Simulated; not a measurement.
# CsCdF3, LDA with spin-orbit coupling: a self-consistent calculation at fixed positions

Program: an electronic-structure code (development build), plane waves with its own PAW datasets. The cell is a known structure type with other elements put in, then strained and with its atoms displaced. It was generated, and needn't be a real material.

## Input

Lengths are in Å, energies in eV and positions fractional. Keys for the starting density, mixing and convergence are left out.

```yaml
crystal:
  lattice:
    - [4.568797, 0.005791, 0.007533]
    - [0.005791, 4.49568, -0.056361]
    - [0.007533, -0.056361, 4.541505]
  atoms:
    - { symbol: Cs, position: [0.999435, 0.998881, 0.001627] }
    - { symbol: Cd, position: [0.48633, 0.498818, 0.496962] }
    - { symbol: F, position: [0.002986, 0.504078, 0.493467] }
    - { symbol: F, position: [0.504206, 0.997156, 0.497561] }
    - { symbol: F, position: [0.504872, 0.499924, 0.00947] }
kpoints:
  mp_grid: { grid: [4, 4, 4], shift: [0.0, 0.5, 0.0] }
magnetization:
  noncollinear: true
  spin_orbit: true
scf:
  occupations: { method: gaussian, width: 0.1371 }
hamiltonian:
  pseudopotentials: { kind: paw_fr }
  xc: lda
basis:
  ecutwfc: 420
```

## Result

- Free energy: -16014.5220 eV per cell, -3202.9044 eV per atom (its zero depends on the PAW datasets)
- Energy extrapolated to zero smearing: -16014.5220 eV per cell
- Valence electrons: 50
- k-points at the start of the run: 32
- Spin: spinor wavefunctions, with every site's spin moment under 0.01 μB

Electrons near each atom are the smooth valence density's integral over a sphere (radii in Å: Cs 1.40, Cd 1.40, F 0.96). The spheres may overlap, only waves up to 11 Å⁻¹ are summed, and the values aren't ionic charges.

| Atom | Electrons |
|---|---|
| Cs 1 | 6.67 |
| Cd 2 | 18.60 |
| F 3 | 6.64 |
| F 4 | 6.65 |
| F 5 | 6.65 |

Long-wave Fourier components of the smooth valence density, as its integral over the cell times exp(-iG·r), in electrons:

| h k l | d, Å | Re | Im |
|---|---|---|---|
| 1 0 0 | 4.569 | -17.3 | -1.14 |
| 0 0 1 | 4.540 | -17.4 | -1.11 |
| 0 1 0 | 4.495 | -17.4 | 0.19 |
| 0 1 -1 | 3.235 | 11.8 | -0.84 |
| 1 0 1 | 3.226 | 11.7 | 1.77 |
| 1 0 -1 | 3.215 | 11.7 | 0.92 |
| 1 1 0 | 3.208 | 11.6 | 1.47 |
| 1 -1 0 | 3.200 | 11.6 | 1.12 |
| 0 1 1 | 3.155 | 11.5 | 0.59 |
| 1 -1 1 | 2.641 | 5.21 | -1.59 |
| 1 1 -1 | 2.639 | 5.18 | -1.28 |
| 1 1 1 | 2.601 | 5.12 | -1.80 |
| 1 -1 -1 | 2.591 | 5.03 | -1.04 |
| 2 0 0 | 2.284 | 25.5 | 1.18 |

This state isn't known to be the ground state.
